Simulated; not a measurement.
# F8Cs2As2, PBE: a self-consistent calculation at fixed positions

Program: an electronic-structure code (development build), plane waves with its own PAW datasets. The cell is strained, with displaced atoms. It was generated, and needn't be a real material.

## Input

Lengths are in Å, energies in eV and positions fractional. Keys for the starting density, mixing and convergence are left out.

```yaml
crystal:
  lattice:
    - [6.507495, -0.111238, 0.022507]
    - [-0.082161, 4.903711, -0.04261]
    - [-3.100537, -0.015439, 7.797931]
  atoms:
    - { symbol: F, position: [0.546468, 0.953412, 0.704541] }
    - { symbol: F, position: [0.450637, 0.455649, 0.290145] }
    - { symbol: Cs, position: [0.089815, 0.793494, 0.781422] }
    - { symbol: Cs, position: [0.899719, 0.291965, 0.220246] }
    - { symbol: F, position: [0.497562, 0.359406, 0.872494] }
    - { symbol: F, position: [0.509071, 0.861483, 0.133864] }
    - { symbol: As, position: [0.5381, 0.287946, 0.68647] }
    - { symbol: As, position: [0.4548, 0.791385, 0.305134] }
    - { symbol: F, position: [0.838866, 0.309396, 0.837737] }
    - { symbol: F, position: [0.158143, 0.816291, 0.165436] }
    - { symbol: F, position: [0.233649, 0.27372, 0.585504] }
    - { symbol: F, position: [0.76633, 0.787133, 0.413506] }
kpoints:
  mp_grid: { grid: [3, 4, 3], shift: [0.0, 0.0, 0.5] }
magnetization:
  spin_polarized: false
scf:
  occupations: { method: fermi_dirac }
  lower_state_search: "off"
hamiltonian:
  pseudopotentials: { kind: paw }
  xc: pbe
basis:
  ecutwfc: 420
```

## Result

- Free energy: -27526.3579 eV per cell, -2293.8632 eV per atom (its zero depends on the PAW datasets)
- Energy extrapolated to zero smearing: -27526.3579 eV per cell
- Valence electrons: 104
- k-points at the start of the run: 19
- Spin: not polarised

Electrons near each atom are the smooth valence density's integral over a sphere (radii in Å: F 0.96, Cs 1.40, As 1.40). The spheres may overlap, only waves up to 11 Å⁻¹ are summed, and the values aren't ionic charges.

| Atom | Electrons |
|---|---|
| F 1 | 6.83 |
| F 2 | 6.83 |
| Cs 3 | 6.69 |
| Cs 4 | 6.69 |
| F 5 | 6.79 |
| F 6 | 6.86 |
| As 7 | 15.95 |
| As 8 | 16.28 |
| F 9 | 6.73 |
| F 10 | 6.74 |
| F 11 | 6.74 |
| F 12 | 6.73 |

Long-wave Fourier components of the smooth valence density, as its integral over the cell times exp(-iG·r), in electrons:

| h k l | d, Å | Re | Im |
|---|---|---|---|
| 0 0 1 | 7.808 | -6.29 | -0.62 |
| 1 0 0 | 6.052 | -31.7 | 0.06 |
| 1 0 -1 | 5.956 | 13.5 | -0.03 |
| 0 1 0 | 4.901 | 1.14 | -0.26 |
| 0 1 -1 | 4.184 | -32.0 | 2.91 |
| 0 1 1 | 4.119 | 30.8 | -2.38 |
| 1 0 1 | 4.109 | 0.82 | 0.64 |
| 1 0 -2 | 4.020 | 28.9 | -0.82 |
| 0 0 2 | 3.904 | -36.0 | -0.86 |
| 1 -1 0 | 3.881 | -6.75 | -1.16 |
| 1 -1 -1 | 3.830 | -38.1 | -4.34 |
| 1 1 -1 | 3.740 | 37.9 | -3.85 |
| 1 1 0 | 3.740 | 6.58 | -0.46 |
| 2 0 -1 | 3.252 | -7.69 | -0.74 |

This state isn't known to be the ground state.
